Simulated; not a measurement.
# Si4Co2Tb2, PBE: a self-consistent calculation at fixed positions

Program: an electronic-structure code (development build), plane waves with its own PAW datasets. The cell is strained, with displaced atoms. It was generated, and needn't be a real material.

## Input

Lengths are in Å, energies in eV and positions fractional. Keys for the starting density, mixing and convergence are left out.

```yaml
crystal:
  lattice:
    - [4.050469, 0.063897, 0.062517]
    - [1.896092, -8.103325, 0.030543]
    - [-0.061555, -0.000349, -3.941521]
  atoms:
    - { symbol: Si, position: [0.771919, 0.507369, 0.746985], spin: 0.0 }
    - { symbol: Si, position: [0.229697, 0.493435, 0.246938], spin: 0.0 }
    - { symbol: Co, position: [0.338223, 0.344359, 0.740796], spin: 3.0 }
    - { symbol: Co, position: [0.650461, 0.643043, 0.271067], spin: -3.0 }
    - { symbol: Tb, position: [0.110281, 0.788682, 0.714975], spin: 6.0 }
    - { symbol: Tb, position: [0.889848, 0.21084, 0.254325], spin: -6.0 }
    - { symbol: Si, position: [0.452628, 0.118035, 0.728372], spin: 0.0 }
    - { symbol: Si, position: [0.536787, 0.894054, 0.225595], spin: 0.0 }
kpoints:
  mp_grid: { grid: [5, 3, 5], shift: [0.5, 0.5, 0.0] }
magnetization:
  spin_polarized: true
scf:
  occupations: { method: fermi_dirac }
hamiltonian:
  pseudopotentials: { kind: paw }
  xc: pbe
basis:
  ecutwfc: 420
```

## Result

- Free energy: -32687.4653 eV per cell, -4085.9332 eV per atom (its zero depends on the PAW datasets)
- Energy extrapolated to zero smearing: -32687.2488 eV per cell
- Valence electrons: 88
- k-points at the start of the run: 38
- Spin: collinear
- Total spin moment of the cell: about 0.0 μB

Electrons near each atom are the smooth valence density's integral over a sphere (radii in Å: Si 1.40, Co 1.39, Tb 1.40). The spheres may overlap, only waves up to 11 Å⁻¹ are summed, and the values aren't ionic charges. The spin moments are the program's own, from other spheres that don't overlap.

| Atom | Electrons | Spin moment, μB |
|---|---|---|
| Si 1 | 3.73 | 0.00 |
| Si 2 | 3.69 | 0.00 |
| Co 3 | 17.58 | -0.06 |
| Co 4 | 17.47 | 0.06 |
| Tb 5 | 16.80 | 5.90 |
| Tb 6 | 16.83 | -5.91 |
| Si 7 | 4.28 | 0.00 |
| Si 8 | 3.69 | -0.01 |

Long-wave Fourier components of the smooth valence density, as its integral over the cell times exp(-iG·r), in electrons:

| h k l | d, Å | Re | Im |
|---|---|---|---|
| 0 1 0 | 8.132 | -12.3 | -0.93 |
| 0 2 0 | 4.066 | -28.9 | -0.83 |
| 1 0 0 | 3.957 | 2.17 | -0.71 |
| 0 0 1 | 3.940 | -6.10 | -0.22 |
| 1 1 0 | 3.899 | 8.33 | -0.69 |
| 0 1 -1 | 3.547 | 1.70 | -3.50 |
| 0 1 1 | 3.545 | -0.01 | -2.24 |
| 1 -1 0 | 3.294 | 14.1 | -0.21 |
| 1 2 0 | 3.195 | 15.4 | 2.93 |
| 1 0 -1 | 2.835 | -33.5 | 0.18 |
| 0 2 -1 | 2.830 | 34.5 | 2.10 |
| 0 2 1 | 2.829 | -28.3 | -1.62 |
| 1 1 -1 | 2.814 | 33.1 | 1.62 |
| 1 0 1 | 2.751 | 31.5 | 1.09 |

This state isn't known to be the ground state. An open f shell has many self-consistent states, and a run often ends in a higher one.
